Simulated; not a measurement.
# Cs2Y2Zn2Te6, a composed functional: a self-consistent calculation at fixed positions

Program: an electronic-structure code (development build), plane waves with its own PAW datasets. The cell is a known structure type with other elements put in, at an estimated volume, with no exact symmetry. It was generated, and needn't be a real material.

## Input

Lengths are in Å, energies in eV and positions fractional. Keys for the starting density, mixing and convergence are left out.

```yaml
crystal:
  lattice:
    - [4.39714863, -0.0025884, -0.01696837]
    - [2.20350467, -8.35247236, 0.02618984]
    - [0.04491429, 0.04817951, -11.64278181]
  atoms:
    - { symbol: Cs, position: [0.75214, 0.510496, 0.767289] }
    - { symbol: Cs, position: [0.245389, 0.468505, 0.254868] }
    - { symbol: "Y", position: [0.004009, 0.965107, 0.983775] }
    - { symbol: "Y", position: [0.982504, 0.991499, 0.507285] }
    - { symbol: Zn, position: [0.480355, 0.073582, 0.75559] }
    - { symbol: Zn, position: [0.55562, 0.881649, 0.250365] }
    - { symbol: Te, position: [0.400459, 0.218465, 0.92917] }
    - { symbol: Te, position: [0.617505, 0.79628, 0.424207] }
    - { symbol: Te, position: [0.643829, 0.726742, 0.063901] }
    - { symbol: Te, position: [0.406808, 0.231633, 0.547079] }
    - { symbol: Te, position: [0.1205, 0.885353, 0.77217] }
    - { symbol: Te, position: [0.959836, 0.122117, 0.239872] }
kpoints:
  mp_grid: { grid: [4, 2, 2], shift: [0.0, 0.0, 0.5] }
magnetization:
  spin_polarized: false
scf:
  occupations: { method: fermi_dirac }
  lower_state_search: "off"
hamiltonian:
  pseudopotentials: { kind: paw }
  xc: { exchange: b88, correlation: pbe }
basis:
  ecutwfc: 420
```

## Result

- Free energy: -67786.7163 eV per cell, -5648.8930 eV per atom (its zero depends on the PAW datasets)
- Energy extrapolated to zero smearing: -67786.7153 eV per cell
- Valence electrons: 160
- k-points at the start of the run: 8
- Spin: not polarised

Electrons near each atom are the smooth valence density's integral over a sphere (radii in Å: Cs 1.40, Y 1.40, Zn 1.40, Te 1.40). The spheres may overlap, only waves up to 11 Å⁻¹ are summed, and the values aren't ionic charges.

| Atom | Electrons |
|---|---|
| Cs 1 | 6.70 |
| Cs 2 | 6.70 |
| Y 3 | 8.93 |
| Y 4 | 8.87 |
| Zn 5 | 11.44 |
| Zn 6 | 11.60 |
| Te 7 | 14.31 |
| Te 8 | 14.53 |
| Te 9 | 14.25 |
| Te 10 | 14.20 |
| Te 11 | 14.39 |
| Te 12 | 14.15 |

Long-wave Fourier components of the smooth valence density, as its integral over the cell times exp(-iG·r), in electrons:

| h k l | d, Å | Re | Im |
|---|---|---|---|
| 0 0 1 | 11.642 | 3.78 | -0.70 |
| 0 1 0 | 8.351 | 51.1 | 3.21 |
| 0 1 -1 | 6.813 | -16.0 | -0.06 |
| 0 1 1 | 6.759 | 10.2 | 7.77 |
| 0 0 2 | 5.821 | -6.29 | 9.88 |
| 0 1 -2 | 4.794 | -3.54 | -8.29 |
| 0 1 2 | 4.757 | -7.03 | 5.60 |
| 1 1 0 | 4.253 | -18.4 | -2.01 |
| 1 0 0 | 4.251 | -20.2 | 1.41 |
| 0 2 0 | 4.176 | -12.7 | 2.50 |
| 1 0 1 | 4.005 | 21.4 | -2.43 |
| 1 1 1 | 4.002 | -12.3 | 0.18 |
| 1 1 -1 | 3.988 | 18.2 | -9.29 |
| 1 0 -1 | 3.981 | -14.5 | 2.78 |

This state isn't known to be the ground state.
